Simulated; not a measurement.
# Zr4Mn8, a composed functional: a self-consistent calculation at fixed positions

Program: an electronic-structure code (development build), plane waves with its own PAW datasets. The cell is a known structure type with other elements put in, then strained and with its atoms displaced. It was generated, and needn't be a real material.

## Input

Lengths are in Å, energies in eV and positions fractional. Keys for the starting density, mixing and convergence are left out.

```yaml
crystal:
  lattice:
    - [4.836337, 0.009468, -0.021578]
    - [-2.409969, 4.174114, 0.034943]
    - [-0.03548, 0.045859, 7.959778]
  atoms:
    - { symbol: Zr, position: [0.336075, 0.68465, 0.065228] }
    - { symbol: Zr, position: [0.658764, 0.317496, 0.551874] }
    - { symbol: Zr, position: [0.312266, 0.656129, 0.424357] }
    - { symbol: Zr, position: [0.656004, 0.31287, 0.927306] }
    - { symbol: Mn, position: [0.837697, 0.682689, 0.240907] }
    - { symbol: Mn, position: [0.177544, 0.835052, 0.767342] }
    - { symbol: Mn, position: [0.306339, 0.14639, 0.256295] }
    - { symbol: Mn, position: [0.171706, 0.315745, 0.757938] }
    - { symbol: Mn, position: [0.840124, 0.166467, 0.252409] }
    - { symbol: Mn, position: [0.684258, 0.844564, 0.747193] }
    - { symbol: Mn, position: [0.986404, 0.988721, 0.023319] }
    - { symbol: Mn, position: [0.975674, 0.995623, 0.491318] }
kpoints:
  mp_grid: { grid: [4, 4, 3], shift: [0.0, 0.5, 0.0] }
magnetization:
  spin_polarized: false
scf:
  occupations: { method: fermi_dirac }
  lower_state_search: "off"
hamiltonian:
  pseudopotentials: { kind: paw }
  xc:
    exchange: { pbe: { weight: 1.0, kappa: 0.966, mu: 0.2352 } }
    correlation: pbesol
basis:
  ecutwfc: 420
```

## Result

- Free energy: -48096.7584 eV per cell, -4008.0632 eV per atom (its zero depends on the PAW datasets)
- Energy extrapolated to zero smearing: -48096.4921 eV per cell
- Valence electrons: 168
- k-points at the start of the run: 24
- Spin: not polarised

Electrons near each atom are the smooth valence density's integral over a sphere (radii in Å: Zr 1.40, Mn 1.40). The spheres may overlap, only waves up to 11 Å⁻¹ are summed, and the values aren't ionic charges.

| Atom | Electrons |
|---|---|
| Zr 1 | 10.43 |
| Zr 2 | 10.33 |
| Zr 3 | 10.39 |
| Zr 4 | 10.38 |
| Mn 5 | 15.46 |
| Mn 6 | 15.13 |
| Mn 7 | 15.40 |
| Mn 8 | 15.12 |
| Mn 9 | 15.42 |
| Mn 10 | 15.15 |
| Mn 11 | 15.45 |
| Mn 12 | 15.27 |

Long-wave Fourier components of the smooth valence density, as its integral over the cell times exp(-iG·r), in electrons:

| h k l | d, Å | Re | Im |
|---|---|---|---|
| 0 0 1 | 7.959 | 1.67 | -3.93 |
| 1 0 0 | 4.193 | 23.2 | 0.72 |
| 0 1 0 | 4.179 | 27.1 | 0.80 |
| 1 -1 0 | 4.179 | 21.6 | 1.64 |
| 0 0 2 | 3.980 | -27.4 | 3.31 |
| 1 -1 -1 | 3.720 | 8.05 | 0.20 |
| 0 1 1 | 3.717 | -6.14 | 1.17 |
| 1 0 -1 | 3.713 | -8.34 | 3.16 |
| 1 0 1 | 3.707 | 9.20 | -6.97 |
| 0 1 -1 | 3.682 | 7.74 | 4.94 |
| 1 -1 1 | 3.679 | -8.90 | -4.18 |
| 1 -1 -2 | 2.901 | -2.43 | 4.10 |
| 0 1 2 | 2.899 | 1.96 | -1.53 |
| 1 0 -2 | 2.889 | -4.88 | 4.79 |

This state isn't known to be the ground state.
